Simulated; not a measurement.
# AuNaBa3KO8, r2SCAN: a self-consistent calculation at fixed positions

Program: an electronic-structure code (development build), plane waves with its own PAW datasets. The cell is a crystal's, with a point defect. It was generated, and needn't be a real material.

## Input

Lengths are in Å, energies in eV and positions fractional. Keys for the starting density, mixing and convergence are left out.

```yaml
crystal:
  lattice:
    - [0.097392, 6.051426, -0.030355]
    - [6.069162, 0.097392, 0.011309]
    - [3.068622, 3.113743, -7.838185]
  atoms:
    - { symbol: Au, position: [0.986513, 0.002135, 0.00319] }
    - { symbol: Na, position: [0.534005, 0.495875, 0.967033] }
    - { symbol: Ba, position: [0.605231, 0.163159, 0.773338] }
    - { symbol: Ba, position: [0.130718, 0.617872, 0.768471] }
    - { symbol: K, position: [0.376472, 0.837087, 0.247674] }
    - { symbol: Ba, position: [0.915734, 0.409837, 0.237438] }
    - { symbol: O, position: [0.339041, 0.356185, 0.289438] }
    - { symbol: O, position: [0.640726, 0.687531, 0.688846] }
    - { symbol: O, position: [0.272654, 0.233631, 0.487302] }
    - { symbol: O, position: [0.710723, 0.731978, 0.499431] }
    - { symbol: O, position: [0.227625, 0.233142, 0.013256] }
    - { symbol: O, position: [0.251667, 0.779634, 0.005931] }
    - { symbol: O, position: [0.763496, 0.754303, 0.012097] }
    - { symbol: O, position: [0.766517, 0.220968, 0.981684] }
kpoints:
  mp_grid: { grid: [3, 3, 3], shift: [0.0, 0.5, 0.0] }
magnetization:
  spin_polarized: false
scf:
  occupations: { method: fermi_dirac, width: 0.0569 }
  lower_state_search: "off"
hamiltonian:
  pseudopotentials: { kind: paw }
  xc: r2scan
total_charge: 2
basis:
  ecutwfc: 500
```

## Result

- Free energy: -38646.7776 eV per cell, -2760.4841 eV per atom (its zero depends on the PAW datasets)
- Energy extrapolated to zero smearing: -38646.6431 eV per cell
- Valence electrons: 113
- k-points at the start of the run: 14
- Spin: not polarised

Electrons near each atom are the smooth valence density's integral over a sphere (radii in Å: Au 1.40, Na 1.40, Ba 1.40, K 1.40, O 0.95). The spheres may overlap, only waves up to 11 Å⁻¹ are summed, and the values aren't ionic charges.

| Atom | Electrons |
|---|---|
| Au 1 | 18.20 |
| Na 2 | 8.53 |
| Ba 3 | 7.30 |
| Ba 4 | 7.27 |
| K 5 | 7.82 |
| Ba 6 | 7.28 |
| O 7 | 5.39 |
| O 8 | 5.50 |
| O 9 | 5.35 |
| O 10 | 5.40 |
| O 11 | 5.57 |
| O 12 | 5.54 |
| O 13 | 5.56 |
| O 14 | 5.68 |

Long-wave Fourier components of the smooth valence density, as its integral over the cell times exp(-iG·r), in electrons:

| h k l | d, Å | Re | Im |
|---|---|---|---|
| 0 0 1 | 7.828 | 37.0 | 0.12 |
| 0 1 0 | 5.665 | 1.85 | 1.68 |
| 1 0 1 | 5.662 | 3.54 | -0.96 |
| 0 1 1 | 5.649 | 7.53 | -1.88 |
| 1 0 0 | 5.623 | 1.36 | 0.08 |
| 1 1 1 | 4.354 | 19.8 | 5.50 |
| 1 -1 0 | 4.216 | 19.8 | 1.82 |
| 1 0 2 | 3.971 | 15.7 | 2.18 |
| 0 1 -1 | 3.964 | 14.7 | -0.86 |
| 0 1 2 | 3.949 | 23.5 | -4.84 |
| 1 0 -1 | 3.932 | 22.8 | 5.02 |
| 0 0 2 | 3.914 | 22.0 | 3.01 |
| 1 1 2 | 3.812 | 5.70 | 2.00 |
| 1 1 0 | 3.798 | 6.78 | -3.51 |

This state isn't known to be the ground state.
